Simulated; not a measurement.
# F4S4Ho4, PBE: a self-consistent calculation at fixed positions

Program: an electronic-structure code (development build), plane waves with its own PAW datasets. The cell is a known structure type with other elements put in, at an estimated volume. It was generated, and needn't be a real material.

## Input

Lengths are in Å, energies in eV and positions fractional. Keys for the starting density, mixing and convergence are left out.

```yaml
crystal:
  lattice:
    - [3.85519229, 3.85519229, 0.0]
    - [0.0, 3.85519229, 6.73936202]
    - [3.85519229, 0.0, 6.73936202]
  atoms:
    - { symbol: F, position: [0.0, 0.25, 0.75], spin: 0.0 }
    - { symbol: F, position: [0.5, 0.75, 0.25], spin: 0.0 }
    - { symbol: F, position: [0.0, 0.75, 0.25], spin: 0.0 }
    - { symbol: F, position: [0.5, 0.25, 0.75], spin: 0.0 }
    - { symbol: S, position: [0.4252, 0.8248, 0.8248], spin: 0.0 }
    - { symbol: S, position: [0.9252, 0.3248, 0.3248], spin: 0.0 }
    - { symbol: S, position: [0.0748, 0.6752, 0.6752], spin: 0.0 }
    - { symbol: S, position: [0.5748, 0.1752, 0.1752], spin: 0.0 }
    - { symbol: Ho, position: [0.134845, 0.115155, 0.115155], spin: 4.0 }
    - { symbol: Ho, position: [0.634845, 0.615155, 0.615155], spin: 4.0 }
    - { symbol: Ho, position: [0.365155, 0.384845, 0.384845], spin: 4.0 }
    - { symbol: Ho, position: [0.865155, 0.884845, 0.884845], spin: 4.0 }
kpoints:
  mp_grid: { grid: [4, 4, 4], shift: [0.0, 0.0, 0.0] }
magnetization:
  spin_polarized: true
scf:
  occupations: { method: fermi_dirac, width: 0.0308 }
hamiltonian:
  pseudopotentials: { kind: paw }
  xc: pbe
total_charge: 1
basis:
  ecutwfc: 420
```

## Result

- Free energy: -52152.1730 eV per cell, -4346.0144 eV per atom (its zero depends on the PAW datasets)
- Energy extrapolated to zero smearing: -52152.1663 eV per cell
- Valence electrons: 135
- k-points at the start of the run: 36 (the crystal's symmetry wasn't imposed)
- Spin: collinear
- Total spin moment of the cell: about 15.4 μB

Electrons near each atom are the smooth valence density's integral over a sphere (radii in Å: F 0.96, S 1.32, Ho 1.40). The spheres may overlap, only waves up to 11 Å⁻¹ are summed, and the values aren't ionic charges. The spin moments are the program's own, from other spheres that don't overlap.

| Atom | Electrons | Spin moment, μB |
|---|---|---|
| F 1 | 6.70 | 0.01 |
| F 2 | 6.70 | 0.01 |
| F 3 | 6.70 | 0.01 |
| F 4 | 6.70 | 0.01 |
| S 5 | 5.31 | -0.03 |
| S 6 | 5.31 | -0.03 |
| S 7 | 5.31 | -0.03 |
| S 8 | 5.31 | -0.03 |
| Ho 9 | 18.64 | 3.84 |
| Ho 10 | 18.64 | 3.84 |
| Ho 11 | 18.64 | 3.84 |
| Ho 12 | 18.64 | 3.84 |

Long-wave Fourier components of the smooth valence density, as its integral over the cell times exp(-iG·r), in electrons:

| h k l | d, Å | Re | Im |
|---|---|---|---|
| 0 1 1 | 6.739 | 23.7 | 0.00 |
| 0 2 2 | 3.370 | -36.7 | 0.00 |
| 1 0 -1 | 3.346 | 46.8 | 0.00 |
| 1 1 2 | 3.346 | -46.8 | 0.00 |
| 1 -1 0 | 3.346 | 46.8 | 0.00 |
| 1 2 1 | 3.346 | -46.8 | 0.00 |
| 0 1 -1 | 2.726 | 38.1 | 0.00 |
| 2 1 1 | 2.726 | -38.1 | 0.00 |
| 1 2 3 | 2.537 | -18.6 | 0.00 |
| 1 3 2 | 2.537 | -18.6 | 0.00 |
| 1 -2 -1 | 2.537 | 18.6 | 0.00 |
| 1 -1 -2 | 2.537 | 18.6 | 0.00 |
| 0 0 2 | 2.527 | -18.3 | 0.00 |
| 0 2 0 | 2.527 | -18.3 | 0.00 |

This state isn't known to be the ground state. An open f shell has many self-consistent states, and a run often ends in a higher one.
